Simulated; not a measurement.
# Cl2F8Rb2, PBE: a self-consistent calculation at fixed positions

Program: an electronic-structure code (development build), plane waves with its own PAW datasets. The cell is disordered. It was generated, and needn't be a real material.

## Input

Lengths are in Å, energies in eV and positions fractional. Keys for the starting density, mixing and convergence are left out.

```yaml
crystal:
  lattice:
    - [5.394103, -0.622812, -0.129363]
    - [0.769067, 6.406266, -1.197928]
    - [0.610782, -0.375586, 6.4105]
  atoms:
    - { symbol: Cl, position: [0.875192, 0.313831, 0.977998] }
    - { symbol: Cl, position: [0.651003, 0.789607, 0.372339] }
    - { symbol: F, position: [0.064116, 0.44542, 0.268862] }
    - { symbol: F, position: [0.533986, 0.131932, 0.974105] }
    - { symbol: F, position: [0.897051, 0.934593, 0.64362] }
    - { symbol: F, position: [0.253524, 0.203305, 0.843219] }
    - { symbol: F, position: [0.001801, 0.384478, 0.668079] }
    - { symbol: F, position: [0.492439, 0.412005, 0.940123] }
    - { symbol: F, position: [0.484583, 0.967237, 0.697921] }
    - { symbol: F, position: [0.046602, 0.667246, 0.517643] }
    - { symbol: Rb, position: [0.522418, 0.312393, 0.452513] }
    - { symbol: Rb, position: [0.165089, 0.806738, 0.053184] }
kpoints:
  mp_grid: { grid: [4, 3, 3], shift: [0.0, 0.0, 0.0] }
magnetization:
  spin_polarized: false
scf:
  occupations: { method: fermi_dirac }
  lower_state_search: "off"
hamiltonian:
  pseudopotentials: { kind: paw }
  xc: pbe
basis:
  ecutwfc: 420
```

## Result

- Free energy: -15143.9292 eV per cell, -1261.9941 eV per atom (its zero depends on the PAW datasets)
- Energy extrapolated to zero smearing: -15143.7371 eV per cell
- Valence electrons: 88
- k-points at the start of the run: 19
- Spin: not polarised

Electrons near each atom are the smooth valence density's integral over a sphere (radii in Å: Cl 1.28, F 0.96, Rb 1.40). The spheres may overlap, only waves up to 11 Å⁻¹ are summed, and the values aren't ionic charges.

| Atom | Electrons |
|---|---|
| Cl 1 | 5.80 |
| Cl 2 | 5.95 |
| F 3 | 6.50 |
| F 4 | 6.51 |
| F 5 | 6.44 |
| F 6 | 6.47 |
| F 7 | 6.49 |
| F 8 | 6.52 |
| F 9 | 6.45 |
| F 10 | 6.42 |
| Rb 11 | 7.44 |
| Rb 12 | 7.43 |

Long-wave Fourier components of the smooth valence density, as its integral over the cell times exp(-iG·r), in electrons:

| h k l | d, Å | Re | Im |
|---|---|---|---|
| 0 1 0 | 6.389 | -2.33 | -11.1 |
| 0 0 1 | 6.261 | 0.90 | 12.5 |
| 1 0 0 | 5.413 | 1.84 | -3.10 |
| 0 1 -1 | 5.091 | -7.14 | -24.3 |
| 1 0 1 | 4.270 | -7.32 | -8.94 |
| 1 1 0 | 4.186 | -13.0 | 12.8 |
| 1 -1 0 | 4.076 | -10.7 | -6.66 |
| 0 1 1 | 4.035 | 10.7 | -2.24 |
| 1 0 -1 | 3.940 | -10.5 | -5.42 |
| 1 -1 1 | 3.794 | -0.10 | -3.30 |
| 1 1 -1 | 3.629 | 8.13 | -1.28 |
| 1 1 1 | 3.348 | 9.63 | -8.50 |
| 0 2 0 | 3.194 | -3.77 | 17.4 |
| 0 2 -1 | 3.152 | -1.27 | -7.88 |

This state isn't known to be the ground state.
